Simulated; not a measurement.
# ErSe2, r2SCAN: a self-consistent calculation at fixed positions

Program: an electronic-structure code (development build), plane waves with its own PAW datasets. The cell is a crystal's, with a point defect. It was generated, and needn't be a real material.

## Input

Lengths are in Å, energies in eV and positions fractional. Keys for the starting density, mixing and convergence are left out.

```yaml
crystal:
  lattice:
    - [2.085819, 3.6759, 0.015542]
    - [-2.081582, 3.673454, -0.002796]
    - [-2.049246, 1.237209, 7.651228]
  atoms:
    - { symbol: Er, position: [0.029954, 0.979165, 0.991359] }
    - { symbol: Se, position: [0.227915, 0.520592, 0.771138] }
    - { symbol: Se, position: [0.665729, 0.592915, 0.242743] }
kpoints:
  mp_grid: { grid: [5, 5, 3], shift: [0.5, 0.5, 0.0] }
magnetization:
  spin_polarized: false
scf:
  occupations: { method: fermi_dirac }
  lower_state_search: standard
hamiltonian:
  pseudopotentials: { kind: paw }
  xc: r2scan
basis:
  ecutwfc: 500
```

## Result

- Free energy: -23055.9075 eV per cell, -7685.3025 eV per atom (its zero depends on the PAW datasets)
- Energy extrapolated to zero smearing: -23055.7077 eV per cell
- Valence electrons: 54
- k-points at the start of the run: 38
- Spin: not polarised

Electrons near each atom are the smooth valence density's integral over a sphere (radii in Å: Er 1.40, Se 1.40). The spheres may overlap, only waves up to 11 Å⁻¹ are summed, and the values aren't ionic charges.

| Atom | Electrons |
|---|---|
| Er 1 | 19.79 |
| Se 2 | 14.91 |
| Se 3 | 14.80 |

Long-wave Fourier components of the smooth valence density, as the integral over the cell of the density times exp(-iG·r), in electrons:

| h k l | d, Å | Re | Im |
|---|---|---|---|
| 0 0 1 | 7.658 | 22.7 | 0.99 |
| 0 0 2 | 3.829 | -7.96 | 3.94 |
| 1 1 0 | 3.627 | 15.2 | -0.86 |
| 1 0 0 | 3.588 | 11.2 | -4.64 |
| 0 1 1 | 3.576 | 18.7 | 1.69 |
| 1 1 1 | 3.503 | -7.97 | 1.53 |
| 0 1 0 | 3.461 | -6.06 | 10.1 |
| 1 0 -1 | 3.449 | -6.66 | -12.5 |
| 1 1 -1 | 3.091 | 36.6 | -1.16 |
| 1 0 1 | 3.080 | 34.9 | 4.09 |
| 0 1 2 | 3.056 | 34.1 | -6.00 |
| 1 1 2 | 2.875 | 10.8 | 1.05 |
| 0 1 -1 | 2.853 | 7.63 | 3.20 |
| 1 0 -2 | 2.834 | 13.5 | -4.04 |

This state isn't known to be the ground state. Spin polarisation was switched off, and a magnetic state may lie much lower.
